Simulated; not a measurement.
# NbGa, PBE: a self-consistent calculation at fixed positions

Program: an electronic-structure code (development build), plane waves with its own PAW datasets. The cell is a known structure type with other elements put in, at an estimated volume. It was generated, and needn't be a real material.

## Input

Lengths are in Å, energies in eV and positions fractional. Keys for the starting density, mixing and convergence are left out.

```yaml
crystal:
  lattice:
    - [0.0, 2.466787, 2.466787]
    - [2.466787, 0.0, 2.466787]
    - [2.466787, 2.466787, 0.0]
  atoms:
    - { symbol: Nb, position: [0.0, 0.0, 0.0] }
    - { symbol: Ga, position: [0.5, 0.5, 0.5] }
kpoints:
  mp_grid: { grid: [6, 6, 6], shift: [0.0, 0.0, 0.0] }
magnetization:
  spin_polarized: false
scf:
  occupations: { method: fermi_dirac, width: 0.139 }
  lower_state_search: "off"
hamiltonian:
  pseudopotentials: { kind: paw }
  xc: pbe
basis:
  ecutwfc: 420
```

## Result

- Free energy: -8334.6630 eV per cell, -4167.3315 eV per atom (its zero depends on the PAW datasets)
- Energy extrapolated to zero smearing: -8334.6426 eV per cell
- Valence electrons: 26
- k-points at the start of the run: 16
- Spin: not polarised

Electrons near each atom are the smooth valence density's integral over a sphere (radii in Å: Nb 1.40, Ga 1.40). The spheres may overlap, only waves up to 11 Å⁻¹ are summed, and the values aren't ionic charges.

| Atom | Electrons |
|---|---|
| Nb 1 | 11.79 |
| Ga 2 | 12.93 |

Long-wave Fourier components of the smooth valence density, as its integral over the cell times exp(-iG·r), in electrons:

| h k l | d, Å | Re | Im |
|---|---|---|---|
| 0 1 0 | 2.848 | -2.46 | 0.00 |
| 1 0 0 | 2.848 | -2.46 | 0.00 |
| 1 1 1 | 2.848 | -2.46 | 0.00 |
| 0 0 1 | 2.848 | -2.46 | 0.00 |
| 0 1 1 | 2.467 | 13.3 | 0.00 |
| 1 0 1 | 2.467 | 13.3 | 0.00 |
| 1 1 0 | 2.467 | 13.3 | 0.00 |
| 1 2 1 | 1.744 | 8.90 | 0.00 |
| 2 1 1 | 1.744 | 8.90 | 0.00 |
| 0 1 -1 | 1.744 | 8.90 | 0.00 |
| 1 0 -1 | 1.744 | 8.90 | 0.00 |
| 1 1 2 | 1.744 | 8.90 | 0.00 |
| 1 -1 0 | 1.744 | 8.90 | 0.00 |
| 0 1 2 | 1.488 | -3.48 | 0.00 |

This state isn't known to be the ground state.
